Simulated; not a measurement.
# H8Se4, PBE: a self-consistent calculation at fixed positions

Program: an electronic-structure code (development build), plane waves with its own PAW datasets. The cell is a crystal's, with a point defect. It was generated, and needn't be a real material.

## Input

Lengths are in Å, energies in eV and positions fractional. Keys for the starting density, mixing and convergence are left out.

```yaml
crystal:
  lattice:
    - [-3.062182, -0.000919, 3.077693]
    - [3.04004, -6.151049, 3.057388]
    - [3.043931, 6.153103, 3.057604]
  atoms:
    - { symbol: H, position: [0.951054, 0.139022, 0.371789] }
    - { symbol: H, position: [0.932468, 0.639518, 0.871839] }
    - { symbol: H, position: [0.45876, 0.127532, 0.87318] }
    - { symbol: H, position: [0.454467, 0.646977, 0.375924] }
    - { symbol: H, position: [0.011973, 0.361841, 0.119801] }
    - { symbol: H, position: [0.971789, 0.894201, 0.616804] }
    - { symbol: H, position: [0.502858, 0.365104, 0.591971] }
    - { symbol: Se, position: [0.511392, 0.860138, 0.147041] }
    - { symbol: H, position: [0.033795, 0.020046, 0.969646] }
    - { symbol: Se, position: [0.031598, 0.531986, 0.502748] }
    - { symbol: Se, position: [0.502233, 0.032367, 0.518742] }
    - { symbol: Se, position: [0.5387, 0.501357, 0.02572] }
kpoints:
  mp_grid: { grid: [4, 3, 3], shift: [0.0, 0.0, 0.0] }
magnetization:
  spin_polarized: false
scf:
  occupations: { method: fermi_dirac }
  lower_state_search: "off"
hamiltonian:
  pseudopotentials: { kind: paw }
  xc: pbe
basis:
  ecutwfc: 420
```

## Result

- Free energy: -21986.4768 eV per cell, -1832.2064 eV per atom (its zero depends on the PAW datasets)
- Energy extrapolated to zero smearing: -21986.3739 eV per cell
- Valence electrons: 72
- k-points at the start of the run: 19
- Spin: not polarised

Electrons near each atom are the smooth valence density's integral over a sphere (radii in Å: H 0.66, Se 1.40). The spheres may overlap, only waves up to 11 Å⁻¹ are summed, and the values aren't ionic charges.

| Atom | Electrons |
|---|---|
| H 1 | 0.42 |
| H 2 | 0.42 |
| H 3 | 0.44 |
| H 4 | 0.42 |
| H 5 | 0.41 |
| H 6 | 0.42 |
| H 7 | 0.42 |
| Se 8 | 14.64 |
| H 9 | 0.41 |
| Se 10 | 14.45 |
| Se 11 | 14.51 |
| Se 12 | 14.56 |

Long-wave Fourier components of the smooth valence density, as the integral over the cell of the density times exp(-iG·r), in electrons:

| h k l | d, Å | Re | Im |
|---|---|---|---|
| 0 0 1 | 7.065 | -5.81 | -11.4 |
| 0 1 0 | 7.061 | -4.81 | 10.5 |
| 0 1 -1 | 6.152 | -16.6 | 9.17 |
| 1 0 0 | 4.341 | -24.1 | 1.70 |
| 0 1 1 | 4.313 | 0.59 | 3.10 |
| 1 1 0 | 3.706 | -18.6 | -4.22 |
| 1 0 1 | 3.705 | -16.4 | 15.4 |
| 0 1 -2 | 3.705 | -21.4 | 2.57 |
| 0 2 -1 | 3.703 | -20.8 | 13.9 |
| 1 0 -1 | 3.692 | -18.5 | -4.55 |
| 1 -1 0 | 3.691 | -17.8 | 4.38 |
| 1 1 -1 | 3.548 | 36.2 | -18.1 |
| 1 -1 1 | 3.546 | 39.5 | 6.91 |
| 0 0 2 | 3.532 | 32.2 | -17.3 |

This state isn't known to be the ground state.
